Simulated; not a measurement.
# Cu4CdYb, PBE: a self-consistent calculation at fixed positions

Program: an electronic-structure code (development build), plane waves with its own PAW datasets. The cell is disordered. It was generated, and needn't be a real material.

## Input

Lengths are in Å, energies in eV and positions fractional. Keys for the starting density, mixing and convergence are left out.

```yaml
crystal:
  lattice:
    - [4.762015, -0.260645, 0.969652]
    - [-0.699232, 4.145749, 0.189481]
    - [0.108358, 0.24311, 5.219733]
  atoms:
    - { symbol: Cu, position: [0.706743, 0.615003, 0.992321] }
    - { symbol: Cu, position: [0.383539, 0.954954, 0.394936] }
    - { symbol: Cu, position: [0.777082, 0.153109, 0.76302] }
    - { symbol: Cu, position: [0.285307, 0.819592, 0.967831] }
    - { symbol: Cd, position: [0.408517, 0.435831, 0.64623] }
    - { symbol: Yb, position: [0.97037, 0.208806, 0.226019] }
kpoints:
  mp_grid: { grid: [4, 5, 4], shift: [0.5, 0.5, 0.5] }
magnetization:
  spin_polarized: false
scf:
  occupations: { method: fermi_dirac }
  lower_state_search: "off"
hamiltonian:
  pseudopotentials: { kind: paw }
  xc: pbe
basis:
  ecutwfc: 420
```

## Result

- Free energy: -48548.7765 eV per cell, -8091.4628 eV per atom (its zero depends on the PAW datasets)
- Energy extrapolated to zero smearing: -48548.6963 eV per cell
- Valence electrons: 120
- k-points at the start of the run: 40
- Spin: not polarised

Electrons near each atom are the smooth valence density's integral over a sphere (radii in Å: Cu 1.40, Cd 1.40, Yb 1.40). The spheres may overlap, only waves up to 11 Å⁻¹ are summed, and the values aren't ionic charges.

| Atom | Electrons |
|---|---|
| Cu 1 | 18.58 |
| Cu 2 | 18.56 |
| Cu 3 | 18.64 |
| Cu 4 | 18.70 |
| Cd 5 | 19.04 |
| Yb 6 | 22.17 |

Long-wave Fourier components of the smooth valence density, as its integral over the cell times exp(-iG·r), in electrons:

| h k l | d, Å | Re | Im |
|---|---|---|---|
| 0 0 1 | 5.053 | 14.5 | 4.18 |
| 1 0 0 | 4.622 | -12.2 | -0.23 |
| 0 1 0 | 4.078 | 9.89 | -7.91 |
| 1 0 1 | 3.912 | 2.78 | -3.87 |
| 1 -1 0 | 3.485 | -11.3 | 12.6 |
| 0 1 1 | 3.413 | -7.66 | 5.63 |
| 1 0 -1 | 3.063 | 20.5 | 30.8 |
| 0 1 -1 | 2.979 | -6.88 | 32.6 |
| 1 -1 1 | 2.958 | 1.19 | 0.71 |
| 1 -1 -1 | 2.787 | -1.10 | -8.39 |
| 1 1 0 | 2.757 | 24.0 | -30.6 |
| 1 1 1 | 2.705 | -24.4 | -1.48 |
| 0 0 2 | 2.527 | -1.49 | 5.80 |
| 1 0 2 | 2.483 | -16.9 | -20.5 |

This state isn't known to be the ground state.
